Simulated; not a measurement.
# Tl2HgSnSb4, r2SCAN: a self-consistent calculation at fixed positions

Program: an electronic-structure code (development build), plane waves with its own PAW datasets. The cell is a known structure type with other elements put in, at an estimated volume. It was generated, and needn't be a real material.

## Input

Lengths are in Å, energies in eV and positions fractional. Keys for the starting density, mixing and convergence are left out.

```yaml
crystal:
  lattice:
    - [-4.050229, 4.050229, 3.425667]
    - [4.050229, -4.050229, 3.425667]
    - [4.050229, 4.050229, -3.425667]
  atoms:
    - { symbol: Tl, position: [0.5, 0.0, 0.5] }
    - { symbol: Tl, position: [0.0, 0.5, 0.5] }
    - { symbol: Hg, position: [0.5, 0.5, 0.0] }
    - { symbol: Sn, position: [0.0, 0.0, 0.0] }
    - { symbol: Sb, position: [0.40113, 0.40113, 0.35148] }
    - { symbol: Sb, position: [0.59887, 0.95035, 0.0] }
    - { symbol: Sb, position: [0.04965, 0.04965, 0.64852] }
    - { symbol: Sb, position: [0.95035, 0.59887, 0.0] }
kpoints:
  mp_grid: { grid: [4, 4, 3], shift: [0.0, 0.0, 0.0] }
magnetization:
  spin_polarized: false
scf:
  occupations: { method: tetrahedron }
  lower_state_search: "off"
hamiltonian:
  pseudopotentials: { kind: paw }
  xc: r2scan
basis:
  ecutwfc: 500
```

## Result

- Free energy: -68776.4612 eV per cell, -8597.0577 eV per atom (its zero depends on the PAW datasets)
- Valence electrons: 120
- k-points at the start of the run: 17
- Spin: not polarised

Electrons near each atom are the smooth valence density's integral over a sphere (radii in Å: Tl 1.40, Hg 1.40, Sn 1.40, Sb 1.40). The spheres may overlap, only waves up to 11 Å⁻¹ are summed, and the values aren't ionic charges.

| Atom | Electrons |
|---|---|
| Tl 1 | 11.21 |
| Tl 2 | 11.21 |
| Hg 3 | 18.74 |
| Sn 4 | 12.77 |
| Sb 5 | 13.17 |
| Sb 6 | 13.17 |
| Sb 7 | 13.17 |
| Sb 8 | 13.17 |

Long-wave Fourier components of the smooth valence density, as its integral over the cell times exp(-iG·r), in electrons:

| h k l | d, Å | Re | Im |
|---|---|---|---|
| 1 -1 0 | 5.728 | 18.0 | 0.00 |
| 0 0 1 | 5.728 | 18.0 | 0.01 |
| 0 1 0 | 5.231 | -2.13 | 0.00 |
| 0 1 -1 | 5.231 | -2.13 | 0.00 |
| 1 0 0 | 5.231 | -2.13 | 0.00 |
| 1 0 -1 | 5.231 | -2.13 | 0.00 |
| 1 -1 -1 | 4.050 | 17.1 | 0.00 |
| 1 -1 1 | 4.050 | 17.1 | 0.00 |
| 1 1 -1 | 3.426 | 1.15 | 0.00 |
| 2 -1 -1 | 3.203 | -6.07 | -26.5 |
| 0 1 1 | 3.203 | -6.08 | 26.5 |
| 0 1 -2 | 3.203 | -6.07 | 26.5 |
| 1 0 1 | 3.203 | -6.08 | 26.5 |
| 1 0 -2 | 3.203 | -6.07 | 26.5 |

This state isn't known to be the ground state.
